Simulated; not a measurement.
# Be5Pd, HSE06: a self-consistent calculation at fixed positions

Program: an electronic-structure code (development build), plane waves with its own PAW datasets. The cell is a known structure type with other elements put in, at an estimated volume. It was generated, and needn't be a real material.

## Input

Lengths are in Å, energies in eV and positions fractional. Keys for the starting density, mixing and convergence are left out.

```yaml
crystal:
  lattice:
    - [0.0, 2.956045, 2.956045]
    - [2.956045, 0.0, 2.956045]
    - [2.956045, 2.956045, 0.0]
  atoms:
    - { symbol: Be, position: [0.625, 0.625, 0.625] }
    - { symbol: Be, position: [0.125, 0.625, 0.625] }
    - { symbol: Be, position: [0.625, 0.625, 0.125] }
    - { symbol: Be, position: [0.625, 0.125, 0.625] }
    - { symbol: Pd, position: [0.0, 0.0, 0.0] }
    - { symbol: Be, position: [0.25, 0.25, 0.25] }
kpoints:
  mp_grid: { grid: [3, 3, 3], shift: [0, 0, 0] }
magnetization:
  spin_polarized: false
scf:
  occupations: { method: gaussian, width: 0.0149 }
hamiltonian:
  pseudopotentials: { kind: paw }
  xc: hse06
basis:
  ecutwfc: 420
```

## Result

The hybrid ran on the mesh above. Its free energy and density were then corrected to a 5×5×5 mesh, by adding the change that a PBE run showed between the two meshes.

- Free energy: -7441.6925 eV per cell, -1240.2821 eV per atom (its zero depends on the PAW datasets)
- Valence electrons: 28
- k-points at the start of the run: 4
- Spin: not polarised

Electrons near each atom are the smooth valence density's integral over a sphere (radii in Å: Be 1.31, Pd 1.40). The spheres may overlap, only waves up to 11 Å⁻¹ are summed, and the values aren't ionic charges.

| Atom | Electrons |
|---|---|
| Be 1 | 2.60 |
| Be 2 | 2.60 |
| Be 3 | 2.60 |
| Be 4 | 2.60 |
| Pd 5 | 17.75 |
| Be 6 | 2.00 |

Long-wave Fourier components of the smooth valence density, as its integral over the cell times exp(-iG·r), in electrons:

| h k l | d, Å | Re | Im |
|---|---|---|---|
| 0 0 1 | 3.413 | 11.6 | 0.44 |
| 0 1 0 | 3.413 | 11.6 | 0.44 |
| 1 0 0 | 3.413 | 11.6 | 0.44 |
| 1 1 1 | 3.413 | 11.6 | -0.44 |
| 0 1 1 | 2.956 | 11.0 | 0.00 |
| 1 0 1 | 2.956 | 11.0 | 0.00 |
| 1 1 0 | 2.956 | 11.0 | 0.00 |
| 0 1 -1 | 2.090 | 7.94 | 0.00 |
| 1 0 -1 | 2.090 | 7.94 | 0.00 |
| 1 1 2 | 2.090 | 7.94 | 0.00 |
| 1 -1 0 | 2.090 | 7.94 | 0.00 |
| 1 2 1 | 2.090 | 7.94 | 0.00 |
| 2 1 1 | 2.090 | 7.94 | 0.00 |
| 1 1 -1 | 1.783 | 5.93 | 0.09 |

This state isn't known to be the ground state.
